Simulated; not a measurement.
# P8La8Br, PBE: a self-consistent calculation at fixed positions

Program: an electronic-structure code (development build), plane waves with its own PAW datasets. The cell is a crystal's, with a point defect. It was generated, and needn't be a real material.

## Input

Lengths are in Å, energies in eV and positions fractional. Keys for the starting density, mixing and convergence are left out.

```yaml
crystal:
  lattice:
    - [-6.139284, -6.371326, -0.208965]
    - [6.303884, 0.044365, 6.091376]
    - [-6.044335, 0.114016, 5.831827]
  atoms:
    - { symbol: P, position: [0.509229, 0.25944, 0.244695] }
    - { symbol: P, position: [0.501892, 0.74289, 0.236951] }
    - { symbol: P, position: [0.994679, 0.243402, 0.738052] }
    - { symbol: P, position: [0.496276, 0.25842, 0.760321] }
    - { symbol: P, position: [0.999088, 0.75517, 0.751433] }
    - { symbol: P, position: [0.508875, 0.745072, 0.749655] }
    - { symbol: P, position: [0.007679, 0.239225, 0.241393] }
    - { symbol: P, position: [0.992711, 0.755993, 0.262438] }
    - { symbol: La, position: [0.992233, 0.995846, 0.991125] }
    - { symbol: La, position: [0.990388, 0.495896, 0.008113] }
    - { symbol: La, position: [0.483763, 0.998888, 0.515283] }
    - { symbol: La, position: [0.993116, 0.993621, 0.506922] }
    - { symbol: La, position: [0.490506, 0.495911, 0.50917] }
    - { symbol: La, position: [0.006578, 0.507147, 0.493297] }
    - { symbol: La, position: [0.503389, 0.999961, 0.001952] }
    - { symbol: La, position: [0.524639, 0.510525, 0.988729] }
    - { symbol: Br, position: [0.722305, 0.34445, 0.371502] }
kpoints:
  mp_grid: { grid: [3, 3, 3], shift: [0.0, 0.5, 0.0] }
magnetization:
  spin_polarized: false
scf:
  occupations: { method: fermi_dirac }
  lower_state_search: "off"
hamiltonian:
  pseudopotentials: { kind: paw }
  xc: pbe
basis:
  ecutwfc: 420
```

## Result

- Free energy: -58850.2311 eV per cell, -3461.7783 eV per atom (its zero depends on the PAW datasets)
- Energy extrapolated to zero smearing: -58850.1401 eV per cell
- Valence electrons: 135
- k-points at the start of the run: 14
- Spin: not polarised

Electrons near each atom are the smooth valence density's integral over a sphere (radii in Å: P 1.39, La 1.40, Br 1.40). The spheres may overlap, only waves up to 11 Å⁻¹ are summed, and the values aren't ionic charges.

| Atom | Electrons |
|---|---|
| P 1 | 4.58 |
| P 2 | 4.46 |
| P 3 | 4.48 |
| P 4 | 4.50 |
| P 5 | 4.53 |
| P 6 | 4.46 |
| P 7 | 4.41 |
| P 8 | 4.47 |
| La 9 | 8.16 |
| La 10 | 8.24 |
| La 11 | 8.29 |
| La 12 | 8.18 |
| La 13 | 8.22 |
| La 14 | 8.19 |
| La 15 | 8.13 |
| La 16 | 8.19 |
| Br 17 | 6.68 |

Long-wave Fourier components of the smooth valence density, as its integral over the cell times exp(-iG·r), in electrons:

| h k l | d, Å | Re | Im |
|---|---|---|---|
| 1 -1 0 | 7.267 | -2.19 | -5.32 |
| 0 1 0 | 7.195 | -3.33 | -3.67 |
| 0 0 1 | 7.106 | -3.68 | -2.30 |
| 1 0 1 | 6.936 | 3.67 | -1.29 |
| 1 0 0 | 6.404 | -0.78 | 7.26 |
| 1 -1 1 | 6.170 | 0.05 | 7.35 |
| 0 1 1 | 5.956 | -1.21 | 6.26 |
| 0 1 -1 | 4.470 | 4.53 | -0.39 |
| 1 -1 -1 | 4.419 | 4.46 | -1.63 |
| 2 -1 1 | 4.417 | -4.61 | -1.39 |
| 1 -2 0 | 4.380 | 4.41 | -1.17 |
| 1 1 1 | 4.306 | -4.33 | -2.75 |
| 1 0 2 | 4.196 | -4.41 | 0.69 |
| 2 -1 0 | 3.854 | 3.43 | -0.43 |

This state isn't known to be the ground state.
